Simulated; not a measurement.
# Tm4Mg4, PBE: a self-consistent calculation at fixed positions

Program: an electronic-structure code (development build), plane waves with its own PAW datasets. The cell is strained, with displaced atoms. It was generated, and needn't be a real material.

## Input

Lengths are in Å, energies in eV and positions fractional. Keys for the starting density, mixing and convergence are left out.

```yaml
crystal:
  lattice:
    - [7.548679, 0.046439, -0.05367]
    - [0.046439, 7.656971, 0.027292]
    - [-0.026835, 0.013646, 3.772735]
  atoms:
    - { symbol: Tm, position: [0.27361, 0.233985, 0.4944], spin: 2.0 }
    - { symbol: Tm, position: [0.252727, 0.74934, 0.510991], spin: -2.0 }
    - { symbol: Tm, position: [0.764941, 0.23513, 0.480042], spin: 2.0 }
    - { symbol: Tm, position: [0.760012, 0.731272, 0.405644], spin: -2.0 }
    - { symbol: Mg, position: [0.994216, 0.994076, 0.988659] }
    - { symbol: Mg, position: [0.992578, 0.452213, 0.066979] }
    - { symbol: Mg, position: [0.486456, 0.948684, 0.96792] }
    - { symbol: Mg, position: [0.492739, 0.520489, 0.977534] }
kpoints:
  mp_grid: { grid: [3, 3, 5], shift: [0.0, 0.0, 0.0] }
magnetization:
  spin_polarized: true
scf:
  occupations: { method: gaussian, width: 0.1674 }
hamiltonian:
  pseudopotentials: { kind: paw }
  xc: pbe
basis:
  ecutwfc: 420
```

## Result

- Free energy: -59341.5723 eV per cell, -7417.6965 eV per atom (its zero depends on the PAW datasets)
- Energy extrapolated to zero smearing: -59341.3159 eV per cell
- Valence electrons: 132
- k-points at the start of the run: 23
- Spin: collinear
- Total spin moment of the cell: about 0.0 μB

Electrons near each atom are the smooth valence density's integral over a sphere (radii in Å: Tm 1.40, Mg 1.40). The spheres may overlap, only waves up to 11 Å⁻¹ are summed, and the values aren't ionic charges. The spin moments are the program's own, from other spheres that don't overlap.

| Atom | Electrons | Spin moment, μB |
|---|---|---|
| Tm 1 | 20.81 | 1.30 |
| Tm 2 | 20.86 | -1.31 |
| Tm 3 | 20.83 | 1.30 |
| Tm 4 | 20.84 | -1.30 |
| Mg 5 | 8.99 | 0.00 |
| Mg 6 | 9.00 | 0.00 |
| Mg 7 | 9.01 | 0.00 |
| Mg 8 | 8.98 | 0.00 |

Long-wave Fourier components of the smooth valence density, as its integral over the cell times exp(-iG·r), in electrons:

| h k l | d, Å | Re | Im |
|---|---|---|---|
| 0 1 0 | 7.656 | 1.55 | 1.81 |
| 1 0 0 | 7.548 | -0.15 | -0.34 |
| 1 1 0 | 5.408 | 1.26 | -7.01 |
| 1 -1 0 | 5.342 | -0.21 | 1.43 |
| 0 2 0 | 3.828 | -41.5 | -3.34 |
| 2 0 0 | 3.774 | -38.1 | 14.6 |
| 0 0 1 | 3.772 | -36.9 | -11.5 |
| 1 2 0 | 3.431 | 4.23 | 2.24 |
| 2 1 0 | 3.402 | 3.85 | 1.40 |
| 1 -2 0 | 3.397 | -3.05 | -2.10 |
| 1 0 -1 | 3.394 | -12.4 | 8.29 |
| 0 1 1 | 3.394 | 2.94 | 8.92 |
| 0 1 -1 | 3.374 | -4.90 | -0.45 |
| 2 -1 0 | 3.369 | -6.18 | 0.48 |

This state isn't known to be the ground state. An open f shell has many self-consistent states, and a run often ends in a higher one.
